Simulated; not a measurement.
# S2CuSc, HSE06: a self-consistent calculation at fixed positions

Program: an electronic-structure code (development build), plane waves with its own PAW datasets. The cell matches entry 1527295 of the Crystallography Open Database, at 1.008 times its volume per atom.

## Input

Lengths are in Å, energies in eV and positions fractional. Keys for the starting density, mixing and convergence are left out.

```yaml
crystal:
  lattice:
    - [3.74363699, 0.0, 0.0]
    - [-1.87181849, 3.24208209, 0.0]
    - [0.0, 0.0, 6.11488451]
  atoms:
    - { symbol: S, position: [0.3333, 0.6667, 0.776] }
    - { symbol: S, position: [0.6667, 0.3333, 0.2542] }
    - { symbol: Cu, position: [0.3333, 0.6667, 0.4126], spin: 1.0 }
    - { symbol: Sc, position: [0.0, 0.0, 0.0] }
kpoints:
  mp_grid: { grid: [3, 3, 2], shift: [0, 0, 0] }
magnetization:
  spin_polarized: true
scf:
  occupations: { method: methfessel_paxton, width: 0.025 }
hamiltonian:
  pseudopotentials: { kind: paw }
  xc: hse06
basis:
  ecutwfc: 420
```

## Result

The hybrid ran on the mesh above. Its free energy and density were then corrected to a 6×6×3 mesh, by adding the change that a PBE run showed between the two meshes.

- Free energy: -10571.1186 eV per cell, -2642.7796 eV per atom (its zero depends on the PAW datasets)
- Valence electrons: 42
- k-points at the start of the run: 8
- Spin: collinear, with every site's spin moment under 0.01 μB

Electrons near each atom are the smooth valence density's integral over a sphere (radii in Å: S 1.32, Cu 1.40, Sc 1.40). The spheres may overlap, only waves up to 11 Å⁻¹ are summed, and the values aren't ionic charges.

| Atom | Electrons |
|---|---|
| S 1 | 5.51 |
| S 2 | 5.52 |
| Cu 3 | 18.77 |
| Sc 4 | 9.45 |

Long-wave Fourier components of the smooth valence density, as its integral over the cell times exp(-iG·r), in electrons:

| h k l | d, Å | Re | Im |
|---|---|---|---|
| 0 0 1 | 6.115 | -5.17 | -9.20 |
| 1 -1 0 | 3.242 | -3.98 | 13.1 |
| 1 0 0 | 3.242 | -3.97 | -13.1 |
| 0 1 0 | 3.242 | -3.97 | 13.1 |
| 0 0 2 | 3.057 | 7.72 | 14.2 |
| 1 -1 1 | 2.864 | 14.1 | -6.40 |
| 1 -1 -1 | 2.864 | 9.60 | -13.9 |
| 0 1 1 | 2.864 | 14.1 | -6.41 |
| 0 1 -1 | 2.864 | 9.59 | -13.9 |
| 1 0 1 | 2.864 | 9.59 | 13.9 |
| 1 0 -1 | 2.864 | 14.1 | 6.41 |
| 1 -1 2 | 2.224 | -6.94 | -0.81 |
| 1 -1 -2 | 2.224 | 13.0 | 10.7 |
| 1 0 2 | 2.224 | 13.0 | -10.7 |

This state isn't known to be the ground state.
